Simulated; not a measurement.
# Ag2Sb2, r2SCAN: a self-consistent calculation at fixed positions

Program: an electronic-structure code (development build), plane waves with its own PAW datasets. The cell is a known structure type with other elements put in, then strained and with its atoms displaced. It was generated, and needn't be a real material.

## Input

Lengths are in Å, energies in eV and positions fractional. Keys for the starting density, mixing and convergence are left out.

```yaml
crystal:
  lattice:
    - [5.004195, -0.001449, 0.048601]
    - [-0.000959, 3.29821, -0.00655]
    - [0.04962, -0.010103, 5.064124]
  atoms:
    - { symbol: Ag, position: [0.267073, 0.98611, 0.31239] }
    - { symbol: Ag, position: [0.748212, 0.995735, 0.682833] }
    - { symbol: Sb, position: [0.230205, 0.501757, 0.834199] }
    - { symbol: Sb, position: [0.739247, 0.516041, 0.206285] }
kpoints:
  mp_grid: { grid: [4, 6, 4], shift: [0.0, 0.5, 0.5] }
magnetization:
  spin_polarized: false
scf:
  occupations: { method: gaussian, width: 0.0181 }
  lower_state_search: "off"
hamiltonian:
  pseudopotentials: { kind: paw }
  xc: r2scan
basis:
  ecutwfc: 500
```

## Result

- Free energy: -28204.8731 eV per cell, -7051.2183 eV per atom (its zero depends on the PAW datasets)
- Energy extrapolated to zero smearing: -28204.8729 eV per cell
- Valence electrons: 68
- k-points at the start of the run: 48
- Spin: not polarised

Electrons near each atom are the smooth valence density's integral over a sphere (radii in Å: Ag 1.40, Sb 1.40). The spheres may overlap, only waves up to 11 Å⁻¹ are summed, and the values aren't ionic charges.

| Atom | Electrons |
|---|---|
| Ag 1 | 18.08 |
| Ag 2 | 18.05 |
| Sb 3 | 13.09 |
| Sb 4 | 13.12 |

Long-wave Fourier components of the smooth valence density, as its integral over the cell times exp(-iG·r), in electrons:

| h k l | d, Å | Re | Im |
|---|---|---|---|
| 0 0 1 | 5.063 | -3.48 | -1.39 |
| 1 0 0 | 5.003 | -1.24 | 0.17 |
| 1 0 1 | 3.594 | -6.39 | 0.24 |
| 1 0 -1 | 3.525 | 8.52 | -5.71 |
| 0 1 0 | 3.298 | 7.82 | 2.61 |
| 0 1 -1 | 2.769 | -17.2 | -0.93 |
| 0 1 1 | 2.759 | -14.4 | 0.41 |
| 1 -1 0 | 2.754 | -1.85 | 0.26 |
| 1 1 0 | 2.753 | -1.89 | -0.06 |
| 0 0 2 | 2.532 | -25.2 | 2.16 |
| 2 0 0 | 2.502 | -36.1 | -0.76 |
| 1 -1 1 | 2.434 | -31.8 | 1.35 |
| 1 1 1 | 2.426 | -32.8 | 0.72 |
| 1 1 -1 | 2.411 | 32.1 | 1.99 |

This state isn't known to be the ground state.
